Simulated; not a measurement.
# GaNiF6, PBE: a self-consistent calculation at fixed positions

Program: an electronic-structure code (development build), plane waves with its own PAW datasets. The cell is a known structure type with other elements put in, then strained and with its atoms displaced. It was generated, and needn't be a real material.

## Input

Lengths are in Å, energies in eV and positions fractional. Keys for the starting density, mixing and convergence are left out.

```yaml
crystal:
  lattice:
    - [2.438879, 4.251952, 0.004153]
    - [-2.460479, 4.264423, -0.021974]
    - [0.030602, -2.848004, 4.368094]
  atoms:
    - { symbol: Ga, position: [0.454427, 0.534007, 0.491732] }
    - { symbol: Ni, position: [0.952571, 0.036789, 0.002655] }
    - { symbol: F, position: [0.240611, 0.598592, 0.738029] }
    - { symbol: F, position: [0.913551, 0.200968, 0.77701] }
    - { symbol: F, position: [0.608361, 0.911504, 0.76893] }
    - { symbol: F, position: [0.7559, 0.408907, 0.237348] }
    - { symbol: F, position: [0.127015, 0.749756, 0.216664] }
    - { symbol: F, position: [0.385465, 0.085841, 0.192555] }
kpoints:
  mp_grid: { grid: [5, 5, 4], shift: [0.0, 0.0, 0.0] }
magnetization:
  spin_polarized: true
scf:
  occupations: { method: tetrahedron }
hamiltonian:
  pseudopotentials: { kind: paw }
  xc: pbe
basis:
  ecutwfc: 420
```

## Result

- Free energy: -14470.7001 eV per cell, -1808.8375 eV per atom (its zero depends on the PAW datasets)
- Valence electrons: 73
- k-points at the start of the run: 51
- Spin: collinear
- Total spin moment of the cell: about 1.0 μB

Electrons near each atom are the smooth valence density's integral over a sphere (radii in Å: Ga 1.40, Ni 1.38, F 0.96). The spheres may overlap, only waves up to 11 Å⁻¹ are summed, and the values aren't ionic charges. The spin moments are the program's own, from other spheres that don't overlap.

| Atom | Electrons | Spin moment, μB |
|---|---|---|
| Ga 1 | 12.54 | 0.00 |
| Ni 2 | 19.78 | 0.71 |
| F 3 | 6.71 | 0.03 |
| F 4 | 6.79 | -0.02 |
| F 5 | 6.76 | 0.04 |
| F 6 | 6.76 | 0.08 |
| F 7 | 6.77 | 0.00 |
| F 8 | 6.67 | 0.04 |

Long-wave Fourier components of the smooth valence density, as its integral over the cell times exp(-iG·r), in electrons:

| h k l | d, Å | Re | Im |
|---|---|---|---|
| 0 0 1 | 4.362 | 10.2 | -0.41 |
| 1 1 -1 | 4.054 | 7.70 | 0.09 |
| 1 0 0 | 4.040 | 5.21 | 0.06 |
| 0 1 0 | 4.034 | 6.78 | -0.63 |
| 0 1 -1 | 3.586 | 27.1 | -8.67 |
| 1 1 0 | 3.562 | 26.8 | 1.53 |
| 1 0 -1 | 3.545 | 25.0 | 5.59 |
| 1 1 -2 | 2.599 | 15.3 | -0.04 |
| 1 0 1 | 2.599 | 17.0 | 6.44 |
| 0 1 1 | 2.580 | 21.2 | -3.35 |
| 1 2 -1 | 2.462 | 1.42 | -3.85 |
| 2 1 -1 | 2.451 | 9.76 | 7.55 |
| 1 -1 0 | 2.450 | 4.06 | 11.0 |
| 0 1 -2 | 2.241 | 2.19 | -0.69 |

This state isn't known to be the ground state.
